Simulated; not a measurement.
# Co7Mo6, r2SCAN: a self-consistent calculation at fixed positions

Program: an electronic-structure code (development build), plane waves with its own PAW datasets. The cell is strained, with displaced atoms. It was generated, and needn't be a real material.

## Input

Lengths are in Å, energies in eV and positions fractional. Keys for the starting density, mixing and convergence are left out.

```yaml
crystal:
  lattice:
    - [2.300402, 4.074091, 0.002184]
    - [-2.490699, 4.183959, -0.014631]
    - [0.093583, -2.765569, 8.645175]
  atoms:
    - { symbol: Co, position: [0.050479, 0.089903, 0.758719] }
    - { symbol: Co, position: [0.572355, 0.096183, 0.761891] }
    - { symbol: Co, position: [0.084422, 0.60576, 0.780206] }
    - { symbol: Co, position: [0.429728, 0.904596, 0.234714] }
    - { symbol: Co, position: [0.899045, 0.887514, 0.236176] }
    - { symbol: Co, position: [0.918463, 0.378262, 0.243135] }
    - { symbol: Mo, position: [0.135375, 0.174921, 0.482918] }
    - { symbol: Mo, position: [0.809715, 0.844244, 0.488528] }
    - { symbol: Co, position: [0.02428, 0.970036, 0.993063] }
    - { symbol: Mo, position: [0.419818, 0.474064, 0.360207] }
    - { symbol: Mo, position: [0.535504, 0.556854, 0.663839] }
    - { symbol: Mo, position: [0.370739, 0.331568, 0.040904] }
    - { symbol: Mo, position: [0.664935, 0.668346, 0.964721] }
kpoints:
  mp_grid: { grid: [5, 4, 2], shift: [0.5, 0.0, 0.5] }
magnetization:
  spin_polarized: false
scf:
  occupations: { method: fermi_dirac }
  lower_state_search: "off"
hamiltonian:
  pseudopotentials: { kind: paw }
  xc: r2scan
basis:
  ecutwfc: 500
```

## Result

- Free energy: -65723.2954 eV per cell, -5055.6381 eV per atom (its zero depends on the PAW datasets)
- Energy extrapolated to zero smearing: -65723.0352 eV per cell
- Valence electrons: 203
- k-points at the start of the run: 20
- Spin: not polarised

Electrons near each atom are the smooth valence density's integral over a sphere (radii in Å: Co 1.39, Mo 1.40). The spheres may overlap, only waves up to 11 Å⁻¹ are summed, and the values aren't ionic charges.

| Atom | Electrons |
|---|---|
| Co 1 | 17.25 |
| Co 2 | 17.21 |
| Co 3 | 17.27 |
| Co 4 | 17.36 |
| Co 5 | 17.40 |
| Co 6 | 17.30 |
| Mo 7 | 12.74 |
| Mo 8 | 12.78 |
| Co 9 | 17.09 |
| Mo 10 | 12.84 |
| Mo 11 | 12.87 |
| Mo 12 | 12.52 |
| Mo 13 | 12.68 |

Long-wave Fourier components of the smooth valence density, as its integral over the cell times exp(-iG·r), in electrons:

| h k l | d, Å | Re | Im |
|---|---|---|---|
| 0 0 1 | 8.641 | 9.64 | -1.13 |
| 0 0 2 | 4.320 | -39.3 | 7.97 |
| 0 1 0 | 4.166 | 20.3 | 4.47 |
| 1 1 -1 | 4.076 | 18.3 | -3.75 |
| 0 1 -1 | 4.027 | 0.94 | 4.41 |
| 1 0 0 | 4.014 | 18.2 | 2.30 |
| 1 1 0 | 3.928 | 1.91 | 3.63 |
| 1 0 -1 | 3.870 | 0.08 | -1.86 |
| 0 1 1 | 3.528 | 12.6 | 4.14 |
| 1 1 -2 | 3.485 | 12.3 | 1.13 |
| 1 0 1 | 3.448 | 11.3 | -0.81 |
| 0 1 -2 | 3.288 | -2.57 | 3.73 |
| 1 1 1 | 3.224 | -8.04 | 9.62 |
| 1 0 -2 | 3.190 | -6.55 | -10.3 |

This state isn't known to be the ground state.
